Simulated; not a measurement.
# Ga2H2Sr, PBE: a self-consistent calculation at fixed positions

Program: an electronic-structure code (development build), plane waves with its own PAW datasets. The cell is strained, with displaced atoms. It was generated, and needn't be a real material.

## Input

Lengths are in Å, energies in eV and positions fractional. Keys for the starting density, mixing and convergence are left out.

```yaml
crystal:
  lattice:
    - [2.16146, 3.630468, 0.199846]
    - [-2.176123, 3.638934, 0.043037]
    - [0.167724, 0.149989, 4.728858]
  atoms:
    - { symbol: Ga, position: [0.327486, 0.347808, 0.490608] }
    - { symbol: Ga, position: [0.663257, 0.680536, 0.521132] }
    - { symbol: H, position: [0.335454, 0.338704, 0.124743] }
    - { symbol: H, position: [0.672377, 0.659235, 0.922256] }
    - { symbol: Sr, position: [0.97757, 0.99889, 0.001984] }
kpoints:
  mp_grid: { grid: [5, 5, 4], shift: [0.0, 0.5, 0.5] }
magnetization:
  spin_polarized: false
scf:
  occupations: { method: methfessel_paxton, width: 0.0504 }
  lower_state_search: "off"
hamiltonian:
  pseudopotentials: { kind: paw }
  xc: pbe
basis:
  ecutwfc: 420
```

## Result

- Free energy: -11143.7087 eV per cell, -2228.7417 eV per atom (its zero depends on the PAW datasets)
- Energy extrapolated to zero smearing: -11143.7087 eV per cell
- Valence electrons: 38
- k-points at the start of the run: 50
- Spin: not polarised

Electrons near each atom are the smooth valence density's integral over a sphere (radii in Å: Ga 1.40, H 0.66, Sr 1.40). The spheres may overlap, only waves up to 11 Å⁻¹ are summed, and the values aren't ionic charges.

| Atom | Electrons |
|---|---|
| Ga 1 | 12.35 |
| Ga 2 | 12.26 |
| H 3 | 0.67 |
| H 4 | 0.65 |
| Sr 5 | 8.06 |

Long-wave Fourier components of the smooth valence density, as its integral over the cell times exp(-iG·r), in electrons:

| h k l | d, Å | Re | Im |
|---|---|---|---|
| 0 0 1 | 4.712 | -13.6 | 0.53 |
| 0 1 0 | 3.730 | -5.20 | 0.94 |
| 1 0 0 | 3.706 | -5.07 | 0.54 |
| 1 1 0 | 3.629 | -5.27 | 1.46 |
| 1 0 1 | 3.057 | 10.9 | 0.80 |
| 1 1 1 | 2.970 | 15.3 | -0.46 |
| 0 1 -1 | 2.966 | 15.2 | -0.44 |
| 0 1 1 | 2.885 | 10.4 | -0.76 |
| 1 1 -1 | 2.788 | 10.2 | 0.34 |
| 1 0 -1 | 2.787 | 14.2 | 1.33 |
| 0 0 2 | 2.356 | 19.0 | -1.33 |
| 1 -1 0 | 2.165 | 18.3 | 2.05 |
| 1 2 0 | 2.119 | 17.8 | -1.75 |
| 2 1 0 | 2.105 | 17.7 | 0.24 |

This state isn't known to be the ground state.
